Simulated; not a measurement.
# Fe4Ge4Pr2, PBE: a self-consistent calculation at fixed positions

Program: an electronic-structure code (development build), plane waves with its own PAW datasets. The cell matches entry 1541198 of the Crystallography Open Database, at 0.986 times its volume per atom.

## Input

Lengths are in Å, energies in eV and positions fractional. Keys for the starting density, mixing and convergence are left out.

```yaml
crystal:
  lattice:
    - [0.0, 4.04952556, 0.0]
    - [2.02476278, -2.02476278, 5.21243307]
    - [-4.04952556, 0.0, 10.42486613]
  atoms:
    - { symbol: Fe, position: [0.125, 0.25, 0.625], spin: 4.0 }
    - { symbol: Fe, position: [0.625, 0.25, 0.125], spin: -4.0 }
    - { symbol: Fe, position: [0.375, 0.75, 0.875], spin: 4.0 }
    - { symbol: Fe, position: [0.875, 0.75, 0.375], spin: -4.0 }
    - { symbol: Ge, position: [0.186, 0.372, 0.186] }
    - { symbol: Ge, position: [0.686, 0.372, 0.686] }
    - { symbol: Ge, position: [0.314, 0.628, 0.314] }
    - { symbol: Ge, position: [0.814, 0.628, 0.814] }
    - { symbol: Pr, position: [0.0, 0.0, 0.0], spin: 2.0 }
    - { symbol: Pr, position: [0.5, 0.0, 0.5], spin: -2.0 }
kpoints:
  mp_grid: { grid: [5, 5, 3], shift: [0.0, 0.0, 0.0] }
magnetization:
  spin_polarized: true
scf:
  occupations: { method: cold, width: 0.0343 }
hamiltonian:
  pseudopotentials: { kind: paw }
  xc: pbe
basis:
  ecutwfc: 420
```

## Result

- Free energy: -48975.3439 eV per cell, -4897.5344 eV per atom (its zero depends on the PAW datasets)
- Energy extrapolated to zero smearing: -48975.3443 eV per cell
- Valence electrons: 146
- k-points at the start of the run: 24
- Spin: collinear
- Total spin moment of the cell: about 0.0 μB

Electrons near each atom are the smooth valence density's integral over a sphere (radii in Å: Fe 1.40, Ge 1.40, Pr 1.40). The spheres may overlap, only waves up to 11 Å⁻¹ are summed, and the values aren't ionic charges. The spin moments are the program's own, from other spheres that don't overlap.

| Atom | Electrons | Spin moment, μB |
|---|---|---|
| Fe 1 | 15.81 | 1.53 |
| Fe 2 | 15.81 | -1.53 |
| Fe 3 | 15.81 | -1.53 |
| Fe 4 | 15.81 | 1.53 |
| Ge 5 | 13.36 | 0.02 |
| Ge 6 | 13.36 | -0.02 |
| Ge 7 | 13.36 | -0.02 |
| Ge 8 | 13.36 | 0.02 |
| Pr 9 | 10.50 | 2.06 |
| Pr 10 | 10.50 | -2.06 |

Long-wave Fourier components of the smooth valence density, as its integral over the cell times exp(-iG·r), in electrons:

| h k l | d, Å | Re | Im |
|---|---|---|---|
| 0 1 2 | 5.212 | -39.6 | 0.00 |
| 0 1 0 | 3.775 | -15.4 | 0.00 |
| 1 0 1 | 3.775 | -15.4 | 0.00 |
| 1 -1 -1 | 3.775 | -15.4 | 0.00 |
| 0 0 2 | 3.775 | -15.3 | 0.00 |
| 1 0 -1 | 2.863 | 3.52 | 0.00 |
| 1 -1 1 | 2.863 | 3.52 | 0.00 |
| 0 2 2 | 2.637 | 35.8 | 0.00 |
| 1 1 3 | 2.637 | 35.8 | 0.00 |
| 1 -2 -3 | 2.637 | 35.8 | 0.00 |
| 0 1 4 | 2.637 | 35.8 | 0.00 |
| 0 2 4 | 2.606 | 14.9 | 0.00 |
| 1 1 1 | 2.510 | 47.7 | 0.00 |
| 1 -2 -1 | 2.510 | 47.7 | 0.00 |

This state isn't known to be the ground state. An open f shell has many self-consistent states, and a run often ends in a higher one.
